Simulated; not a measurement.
# H8Ru2Mg4, a composed functional: a self-consistent calculation at fixed positions

Program: an electronic-structure code (development build), plane waves with its own PAW datasets. The cell is a slab in vacuum. It was generated, and needn't be a real material.

## Input

Lengths are in Å, energies in eV and positions fractional. Keys for the starting density, mixing and convergence are left out.

```yaml
crystal:
  lattice:
    - [5.432108, 0.0, 0.0]
    - [-0.003463, 4.925151, 0.0]
    - [0.0, 0.0, 14.130124]
  atoms:
    - { symbol: H, position: [0.571973, 0.512342, 0.310818] }
    - { symbol: H, position: [0.213347, 0.991595, 0.088698] }
    - { symbol: H, position: [0.240055, 0.490847, 0.090007] }
    - { symbol: H, position: [0.578791, 0.968014, 0.301568] }
    - { symbol: Ru, position: [0.733936, 0.728175, 0.230397] }
    - { symbol: Ru, position: [0.080055, 0.266741, 0.139044] }
    - { symbol: H, position: [0.613633, 0.736333, 0.137055] }
    - { symbol: H, position: [0.259328, 0.231516, 0.225738] }
    - { symbol: H, position: [0.857858, 0.211465, 0.068449] }
    - { symbol: H, position: [0.953093, 0.754257, 0.318631] }
    - { symbol: Mg, position: [0.88157, 0.748398, 0.047783] }
    - { symbol: Mg, position: [0.93837, 0.247709, 0.306761] }
    - { symbol: Mg, position: [0.575258, 0.267403, 0.150877] }
    - { symbol: Mg, position: [0.222152, 0.754351, 0.217472] }
kpoints:
  mp_grid: { grid: [4, 4, 1], shift: [0.0, 0.5, 0.0] }
magnetization:
  spin_polarized: false
scf:
  occupations: { method: fermi_dirac }
  lower_state_search: "off"
hamiltonian:
  pseudopotentials: { kind: paw }
  xc:
    exchange: { pbe: { weight: 1.0, kappa: 0.663, mu: 0.1605 } }
    correlation: pbe
basis:
  ecutwfc: 420
```

## Result

- Free energy: -19454.0978 eV per cell, -1389.5784 eV per atom (its zero depends on the PAW datasets)
- Energy extrapolated to zero smearing: -19454.0943 eV per cell
- Valence electrons: 80
- k-points at the start of the run: 8
- Spin: not polarised

Electrons near each atom are the smooth valence density's integral over a sphere (radii in Å: H 0.66, Ru 1.40, Mg 1.40). The spheres may overlap, only waves up to 11 Å⁻¹ are summed, and the values aren't ionic charges.

| Atom | Electrons |
|---|---|
| H 1 | 0.61 |
| H 2 | 0.67 |
| H 3 | 0.73 |
| H 4 | 0.62 |
| Ru 5 | 15.61 |
| Ru 6 | 15.80 |
| H 7 | 0.83 |
| H 8 | 0.75 |
| H 9 | 0.73 |
| H 10 | 0.66 |
| Mg 11 | 8.86 |
| Mg 12 | 8.97 |
| Mg 13 | 9.13 |
| Mg 14 | 9.11 |

Long-wave Fourier components of the smooth valence density, as the integral over the cell of the density times exp(-iG·r), in electrons:

| h k l | d, Å | Re | Im |
|---|---|---|---|
| 0 0 1 | 14.130 | 27.8 | -63.1 |
| 0 0 2 | 7.065 | -29.3 | -31.3 |
| 1 0 0 | 5.432 | 18.0 | 11.1 |
| 1 0 1 | 5.070 | 15.0 | -10.0 |
| 1 0 -1 | 5.070 | -0.86 | 12.4 |
| 0 1 0 | 4.925 | -3.71 | 0.23 |
| 0 0 3 | 4.710 | -15.2 | 6.43 |
| 0 1 1 | 4.651 | -1.93 | 2.96 |
| 0 1 -1 | 4.651 | -1.13 | -3.31 |
| 1 0 2 | 4.306 | -2.12 | -6.27 |
| 1 0 -2 | 4.306 | 3.53 | 0.02 |
| 0 1 2 | 4.040 | -2.65 | -0.02 |
| 0 1 -2 | 4.040 | 6.16 | -4.74 |
| 1 -1 0 | 3.650 | 9.03 | 3.23 |

This state isn't known to be the ground state.
